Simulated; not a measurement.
# AuCrSe2, HSE06: a self-consistent calculation at fixed positions

Program: an electronic-structure code (development build), plane waves with its own PAW datasets. The cell is a known structure type with other elements put in, then strained and with its atoms displaced. It was generated, and needn't be a real material.

## Input

Lengths are in Å, energies in eV and positions fractional. Keys for the starting density, mixing and convergence are left out.

```yaml
crystal:
  lattice:
    - [1.802277, 3.127687, 0.023525]
    - [-1.85818, 3.159963, 0.008423]
    - [-1.808519, 1.101972, 7.510092]
  atoms:
    - { symbol: Au, position: [0.838886, 0.340582, 0.479735] }
    - { symbol: Cr, position: [0.312959, 0.330274, 0.987839], spin: 3.0 }
    - { symbol: Se, position: [0.951281, 0.116066, 0.819596] }
    - { symbol: Se, position: [0.736304, 0.521188, 0.182122] }
kpoints:
  mp_grid: { grid: [6, 6, 3], shift: [0, 0, 0] }
magnetization:
  spin_polarized: true
scf:
  occupations: { method: fermi_dirac, width: 0.0962 }
hamiltonian:
  pseudopotentials: { kind: paw }
  xc: hse06
basis:
  ecutwfc: 420
```

## Result

- Free energy: -27471.8949 eV per cell, -6867.9737 eV per atom (its zero depends on the PAW datasets)
- Energy extrapolated to zero smearing: -27471.8945 eV per cell
- Valence electrons: 65
- k-points at the start of the run: 56
- Spin: collinear
- Total spin moment of the cell: about 3.0 μB

Electrons near each atom are the smooth valence density's integral over a sphere (radii in Å: Au 1.40, Cr 1.40, Se 1.40). The spheres may overlap, only waves up to 11 Å⁻¹ are summed, and the values aren't ionic charges. The spin moments are the program's own, from other spheres that don't overlap.

| Atom | Electrons | Spin moment, μB |
|---|---|---|
| Au 1 | 17.95 | -0.02 |
| Cr 2 | 13.36 | 2.85 |
| Se 3 | 15.27 | -0.09 |
| Se 4 | 15.40 | -0.08 |

Long-wave Fourier components of the smooth valence density, as its integral over the cell times exp(-iG·r), in electrons:

| h k l | d, Å | Re | Im |
|---|---|---|---|
| 0 0 1 | 7.512 | 8.03 | -1.32 |
| 0 0 2 | 3.756 | 7.82 | 5.29 |
| 0 1 1 | 3.155 | 8.30 | 17.4 |
| 1 0 0 | 3.114 | 12.4 | 15.9 |
| 1 1 0 | 3.109 | 8.86 | -19.1 |
| 0 1 0 | 3.069 | -13.7 | -24.2 |
| 1 1 1 | 3.036 | -14.6 | 19.9 |
| 1 0 -1 | 3.014 | -14.6 | -21.8 |
| 0 1 2 | 2.772 | 1.72 | -1.53 |
| 1 0 1 | 2.756 | 3.05 | -2.97 |
| 1 1 -1 | 2.733 | 1.00 | 2.57 |
| 0 1 -1 | 2.605 | -6.12 | -17.0 |
| 1 1 2 | 2.591 | -9.33 | 14.1 |
| 1 0 -2 | 2.561 | -7.45 | -16.2 |

This state isn't known to be the ground state.
